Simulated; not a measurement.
# Sr2RuO4, PBE: a self-consistent calculation at fixed positions

Program: an electronic-structure code (development build), plane waves with its own PAW datasets. The cell is strained, with displaced atoms. It was generated, and needn't be a real material.

## Input

Lengths are in Å, energies in eV and positions fractional. Keys for the starting density, mixing and convergence are left out.

```yaml
crystal:
  lattice:
    - [-0.001824, 3.880152, 0.003965]
    - [3.874016, -0.001824, 0.002217]
    - [1.932448, 1.93264, -6.410765]
  atoms:
    - { symbol: Sr, position: [0.339068, 0.342455, 0.301858] }
    - { symbol: Sr, position: [0.671265, 0.663542, 0.703481] }
    - { symbol: Ru, position: [0.992113, 0.968483, 0.019569] }
    - { symbol: O, position: [0.511047, 0.021409, 0.999298] }
    - { symbol: O, position: [0.028236, 0.479078, 0.991817] }
    - { symbol: O, position: [0.163293, 0.200522, 0.659416] }
    - { symbol: O, position: [0.828876, 0.826574, 0.332311] }
kpoints:
  mp_grid: { grid: [5, 5, 3], shift: [0.0, 0.5, 0.5] }
magnetization:
  spin_polarized: false
scf:
  occupations: { method: fermi_dirac }
  lower_state_search: "off"
hamiltonian:
  pseudopotentials: { kind: paw }
  xc: pbe
basis:
  ecutwfc: 420
```

## Result

- Free energy: -15241.2470 eV per cell, -2177.3210 eV per atom (its zero depends on the PAW datasets)
- Energy extrapolated to zero smearing: -15241.1897 eV per cell
- Valence electrons: 60
- k-points at the start of the run: 38
- Spin: not polarised

Electrons near each atom are the smooth valence density's integral over a sphere (radii in Å: Sr 1.40, Ru 1.40, O 0.95). The spheres may overlap, only waves up to 11 Å⁻¹ are summed, and the values aren't ionic charges.

| Atom | Electrons |
|---|---|
| Sr 1 | 8.14 |
| Sr 2 | 8.10 |
| Ru 3 | 15.77 |
| O 4 | 5.74 |
| O 5 | 5.74 |
| O 6 | 5.60 |
| O 7 | 5.65 |

Long-wave Fourier components of the smooth valence density, as its integral over the cell times exp(-iG·r), in electrons:

| h k l | d, Å | Re | Im |
|---|---|---|---|
| 0 0 1 | 6.414 | 14.4 | -1.41 |
| 1 0 0 | 3.716 | 10.3 | 0.29 |
| 1 0 1 | 3.712 | 8.21 | -0.45 |
| 0 1 0 | 3.710 | 8.58 | 0.61 |
| 0 1 1 | 3.707 | 9.64 | -0.77 |
| 0 0 2 | 3.207 | 6.36 | -1.95 |
| 1 0 -1 | 2.876 | 8.68 | 0.79 |
| 0 1 -1 | 2.873 | 8.47 | 2.90 |
| 1 0 2 | 2.870 | 8.13 | -3.06 |
| 0 1 2 | 2.869 | 8.50 | -2.13 |
| 1 -1 0 | 2.743 | 17.2 | 0.52 |
| 1 1 1 | 2.740 | 17.0 | 1.07 |
| 1 -1 -1 | 2.522 | -5.34 | 0.68 |
| 1 1 0 | 2.522 | -8.29 | 3.43 |

This state isn't known to be the ground state.
